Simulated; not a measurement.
# In4Li2Ru2, PBE: a self-consistent calculation at fixed positions

Program: an electronic-structure code (development build), plane waves with its own PAW datasets. The cell is disordered. It was generated, and needn't be a real material.

## Input

Lengths are in Å, energies in eV and positions fractional. Keys for the starting density, mixing and convergence are left out.

```yaml
crystal:
  lattice:
    - [4.351864, 1.043552, 0.025415]
    - [-2.412206, 4.884325, 0.483901]
    - [0.393198, -0.085532, 5.669418]
  atoms:
    - { symbol: In, position: [0.681626, 0.879375, 0.953015] }
    - { symbol: In, position: [0.622344, 0.734312, 0.52448] }
    - { symbol: In, position: [0.190039, 0.712165, 0.234988] }
    - { symbol: In, position: [0.708774, 0.422753, 0.085153] }
    - { symbol: Li, position: [0.077897, 0.497196, 0.714291] }
    - { symbol: Li, position: [0.110389, 0.208917, 0.335143] }
    - { symbol: Ru, position: [0.244895, 0.124818, 0.914025] }
    - { symbol: Ru, position: [0.607207, 0.247635, 0.529878] }
kpoints:
  mp_grid: { grid: [4, 4, 3], shift: [0.5, 0.0, 0.0] }
magnetization:
  spin_polarized: false
scf:
  occupations: { method: fermi_dirac }
  lower_state_search: "off"
hamiltonian:
  pseudopotentials: { kind: paw }
  xc: pbe
basis:
  ecutwfc: 420
```

## Result

- Free energy: -34553.3425 eV per cell, -4319.1678 eV per atom (its zero depends on the PAW datasets)
- Energy extrapolated to zero smearing: -34553.2339 eV per cell
- Valence electrons: 90
- k-points at the start of the run: 24
- Spin: not polarised

Electrons near each atom are the smooth valence density's integral over a sphere (radii in Å: In 1.40, Li 1.40, Ru 1.40). The spheres may overlap, only waves up to 11 Å⁻¹ are summed, and the values aren't ionic charges.

| Atom | Electrons |
|---|---|
| In 1 | 11.90 |
| In 2 | 11.76 |
| In 3 | 11.79 |
| In 4 | 11.84 |
| Li 5 | 3.04 |
| Li 6 | 3.16 |
| Ru 7 | 15.23 |
| Ru 8 | 15.14 |

Long-wave Fourier components of the smooth valence density, as its integral over the cell times exp(-iG·r), in electrons:

| h k l | d, Å | Re | Im |
|---|---|---|---|
| 0 0 1 | 5.659 | 6.47 | -1.60 |
| 0 1 0 | 5.325 | 2.73 | -2.33 |
| 1 0 0 | 4.351 | -15.6 | 8.76 |
| 0 1 1 | 4.002 | 15.7 | 9.68 |
| 1 -1 0 | 3.814 | -0.19 | -10.4 |
| 0 1 -1 | 3.765 | -0.80 | -9.86 |
| 1 0 1 | 3.593 | 5.96 | -12.6 |
| 1 0 -1 | 3.321 | 10.9 | -2.32 |
| 1 -1 1 | 3.204 | 3.64 | 6.33 |
| 1 -1 -1 | 3.123 | 9.27 | -13.5 |
| 1 1 0 | 3.051 | -3.58 | -4.71 |
| 0 0 2 | 2.830 | 19.6 | -0.30 |
| 1 1 1 | 2.795 | -5.93 | -21.9 |
| 0 2 0 | 2.662 | -16.7 | -1.68 |

This state isn't known to be the ground state.
